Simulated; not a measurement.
# Li2SbAu, PBE: a self-consistent calculation at fixed positions

Program: an electronic-structure code (development build), plane waves with its own PAW datasets. The cell is a known structure type with other elements put in, at an estimated volume. It was generated, and needn't be a real material.

## Input

Lengths are in Å, energies in eV and positions fractional. Keys for the starting density, mixing and convergence are left out.

```yaml
crystal:
  lattice:
    - [0.0, 3.29491, 3.29491]
    - [3.29491, 0.0, 3.29491]
    - [3.29491, 3.29491, 0.0]
  atoms:
    - { symbol: Li, position: [0.25, 0.25, 0.25] }
    - { symbol: Li, position: [0.5, 0.5, 0.5] }
    - { symbol: Sb, position: [0.0, 0.0, 0.0] }
    - { symbol: Au, position: [0.75, 0.75, 0.75] }
kpoints:
  mp_grid: { grid: [5, 5, 5], shift: [0.0, 0.0, 0.0] }
magnetization:
  spin_polarized: false
scf:
  occupations: { method: gaussian, width: 0.1719 }
  lower_state_search: "off"
hamiltonian:
  pseudopotentials: { kind: paw }
  xc: pbe
basis:
  ecutwfc: 420
```

## Result

- Free energy: -20045.2880 eV per cell, -5011.3220 eV per atom (its zero depends on the PAW datasets)
- Energy extrapolated to zero smearing: -20045.2815 eV per cell
- Valence electrons: 40
- k-points at the start of the run: 10
- Spin: not polarised

Electrons near each atom are the smooth valence density's integral over a sphere (radii in Å: Li 1.40, Sb 1.40, Au 1.40). The spheres may overlap, only waves up to 11 Å⁻¹ are summed, and the values aren't ionic charges.

| Atom | Electrons |
|---|---|
| Li 1 | 2.67 |
| Li 2 | 2.63 |
| Sb 3 | 13.17 |
| Au 4 | 17.85 |

Long-wave Fourier components of the smooth valence density, as its integral over the cell times exp(-iG·r), in electrons:

| h k l | d, Å | Re | Im |
|---|---|---|---|
| 0 0 1 | 3.805 | 8.47 | 11.9 |
| 0 1 0 | 3.805 | 8.47 | 11.9 |
| 1 0 0 | 3.805 | 8.47 | 11.9 |
| 1 1 1 | 3.805 | 8.47 | -11.9 |
| 0 1 1 | 3.295 | -3.07 | 0.00 |
| 1 0 1 | 3.295 | -3.07 | 0.00 |
| 1 1 0 | 3.295 | -3.07 | 0.00 |
| 1 2 1 | 2.330 | 18.9 | 0.00 |
| 2 1 1 | 2.330 | 18.9 | 0.00 |
| 0 1 -1 | 2.330 | 18.9 | 0.00 |
| 1 0 -1 | 2.330 | 18.9 | 0.00 |
| 1 1 2 | 2.330 | 18.9 | 0.00 |
| 1 -1 0 | 2.330 | 18.9 | 0.00 |
| 0 1 2 | 1.987 | 4.30 | -5.44 |

This state isn't known to be the ground state.
